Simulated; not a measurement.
# Cm2O4, PBEsol: a self-consistent calculation at fixed positions

Program: an electronic-structure code (development build), plane waves with its own PAW datasets. The cell is a known structure type with other elements put in, at an estimated volume. It was generated, and needn't be a real material.

## Input

Lengths are in Å, energies in eV and positions fractional. Keys for the starting density, mixing and convergence are left out.

```yaml
crystal:
  lattice:
    - [2.66683503, 2.66683503, 0.0]
    - [-2.66683503, 2.66683503, 0.0]
    - [0.0, 0.0, 5.33367005]
  atoms:
    - { symbol: Cm, position: [0.0, 0.0, 0.0], spin: 6.0 }
    - { symbol: Cm, position: [0.5, 0.5, 0.5], spin: 6.0 }
    - { symbol: O, position: [0.5, 0.0, 0.25] }
    - { symbol: O, position: [0.0, 0.5, 0.75] }
    - { symbol: O, position: [0.5, 0.0, 0.75] }
    - { symbol: O, position: [0.0, 0.5, 0.25] }
kpoints:
  mp_grid: { grid: [5, 5, 4], shift: [0.0, 0.0, 0.5] }
magnetization:
  spin_polarized: true
scf:
  occupations: { method: fermi_dirac, width: 0.059 }
hamiltonian:
  pseudopotentials: { kind: paw }
  xc: pbesol
basis:
  ecutwfc: 420
```

## Result

- Free energy: -34238.2771 eV per cell, -5706.3795 eV per atom (its zero depends on the PAW datasets)
- Energy extrapolated to zero smearing: -34238.2501 eV per cell
- Valence electrons: 60
- k-points at the start of the run: 12
- Spin: collinear
- Total spin moment of the cell: about 12.0 μB

Electrons near each atom are the smooth valence density's integral over a sphere (radii in Å: Cm 1.40, O 0.95). The spheres may overlap, only waves up to 11 Å⁻¹ are summed, and the values aren't ionic charges. The spin moments are the program's own, from other spheres that don't overlap.

| Atom | Electrons | Spin moment, μB |
|---|---|---|
| Cm 1 | 15.55 | 5.69 |
| Cm 2 | 15.55 | 5.69 |
| O 3 | 5.68 | -0.09 |
| O 4 | 5.68 | -0.09 |
| O 5 | 5.68 | -0.09 |
| O 6 | 5.68 | -0.09 |

Long-wave Fourier components of the smooth valence density, as its integral over the cell times exp(-iG·r), in electrons:

| h k l | d, Å | Re | Im |
|---|---|---|---|
| 0 1 1 | 3.079 | 19.6 | 0.00 |
| 0 1 -1 | 3.079 | 19.6 | 0.00 |
| 1 0 1 | 3.079 | 19.6 | 0.00 |
| 1 0 -1 | 3.079 | 19.6 | 0.00 |
| 1 1 0 | 2.667 | 0.15 | 0.00 |
| 1 -1 0 | 2.667 | 0.15 | 0.00 |
| 0 0 2 | 2.667 | 0.15 | 0.00 |
| 0 2 0 | 1.886 | 20.6 | 0.00 |
| 2 0 0 | 1.886 | 20.6 | 0.00 |
| 1 1 2 | 1.886 | 20.6 | 0.00 |
| 1 1 -2 | 1.886 | 20.6 | 0.00 |
| 1 -1 2 | 1.886 | 20.6 | 0.00 |
| 1 -1 -2 | 1.886 | 20.6 | 0.00 |
| 1 2 1 | 1.608 | 6.53 | 0.00 |

This state isn't known to be the ground state. An open f shell has many self-consistent states, and a run often ends in a higher one.
